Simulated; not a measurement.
# Ca2Al2Hg10, r2SCAN: a self-consistent calculation at fixed positions

Program: an electronic-structure code (development build), plane waves with its own PAW datasets. The cell is a known structure type with other elements put in, then strained and with its atoms displaced. It was generated, and needn't be a real material.

## Input

Lengths are in Å, energies in eV and positions fractional. Keys for the starting density, mixing and convergence are left out.

```yaml
crystal:
  lattice:
    - [5.465003, 3.82569, -0.07464]
    - [5.392283, -3.7254, -0.144406]
    - [4.043817, -0.037728, -7.84322]
  atoms:
    - { symbol: Ca, position: [0.55315, 0.457266, 0.763105] }
    - { symbol: Ca, position: [0.468325, 0.54006, 0.246427] }
    - { symbol: Al, position: [0.994292, 0.977593, 0.013143] }
    - { symbol: Al, position: [0.987861, 0.025539, 0.497096] }
    - { symbol: Hg, position: [0.917883, 0.050915, 0.781994] }
    - { symbol: Hg, position: [0.073342, 0.941676, 0.235715] }
    - { symbol: Hg, position: [0.713119, 0.295754, 0.028366] }
    - { symbol: Hg, position: [0.706798, 0.259757, 0.468158] }
    - { symbol: Hg, position: [0.291599, 0.740452, 0.954197] }
    - { symbol: Hg, position: [0.281666, 0.757114, 0.551054] }
    - { symbol: Hg, position: [0.761781, 0.802303, 0.101976] }
    - { symbol: Hg, position: [0.195486, 0.227571, 0.384928] }
    - { symbol: Hg, position: [0.243495, 0.225724, 0.863535] }
    - { symbol: Hg, position: [0.817795, 0.746641, 0.609609] }
kpoints:
  mp_grid: { grid: [3, 3, 3], shift: [0.0, 0.0, 0.5] }
magnetization:
  spin_polarized: false
scf:
  occupations: { method: fermi_dirac, width: 0.0129 }
  lower_state_search: "off"
hamiltonian:
  pseudopotentials: { kind: paw }
  xc: r2scan
basis:
  ecutwfc: 500
```

## Result

- Free energy: -142982.3550 eV per cell, -10213.0254 eV per atom (its zero depends on the PAW datasets)
- Energy extrapolated to zero smearing: -142982.3527 eV per cell
- Valence electrons: 226
- k-points at the start of the run: 14
- Spin: not polarised

Electrons near each atom are the smooth valence density's integral over a sphere (radii in Å: Ca 1.40, Al 1.40, Hg 1.40). The spheres may overlap, only waves up to 11 Å⁻¹ are summed, and the values aren't ionic charges.

| Atom | Electrons |
|---|---|
| Ca 1 | 8.87 |
| Ca 2 | 8.78 |
| Al 3 | 5.46 |
| Al 4 | 5.43 |
| Hg 5 | 19.09 |
| Hg 6 | 19.01 |
| Hg 7 | 18.92 |
| Hg 8 | 18.97 |
| Hg 9 | 18.97 |
| Hg 10 | 18.86 |
| Hg 11 | 19.00 |
| Hg 12 | 18.96 |
| Hg 13 | 18.76 |
| Hg 14 | 18.85 |

Long-wave Fourier components of the smooth valence density, as its integral over the cell times exp(-iG·r), in electrons:

| h k l | d, Å | Re | Im |
|---|---|---|---|
| 0 0 1 | 7.759 | 5.32 | 6.02 |
| 1 0 0 | 5.997 | 17.4 | 1.43 |
| 0 1 0 | 5.849 | 24.9 | 0.73 |
| 1 0 1 | 5.571 | -6.44 | 3.10 |
| 0 1 1 | 5.562 | 2.35 | -0.24 |
| 1 1 1 | 5.362 | 1.35 | 0.78 |
| 1 1 0 | 4.774 | 54.1 | -1.72 |
| 1 0 -1 | 4.203 | -3.66 | 4.30 |
| 1 1 2 | 4.121 | 24.7 | 1.15 |
| 0 1 -1 | 4.104 | 3.33 | 3.74 |
| 0 0 2 | 3.880 | 19.4 | 4.24 |
| 0 1 2 | 3.817 | 46.3 | 5.94 |
| 1 0 2 | 3.784 | 29.4 | 8.71 |
| 1 -1 0 | 3.775 | 34.7 | -7.19 |

This state isn't known to be the ground state.
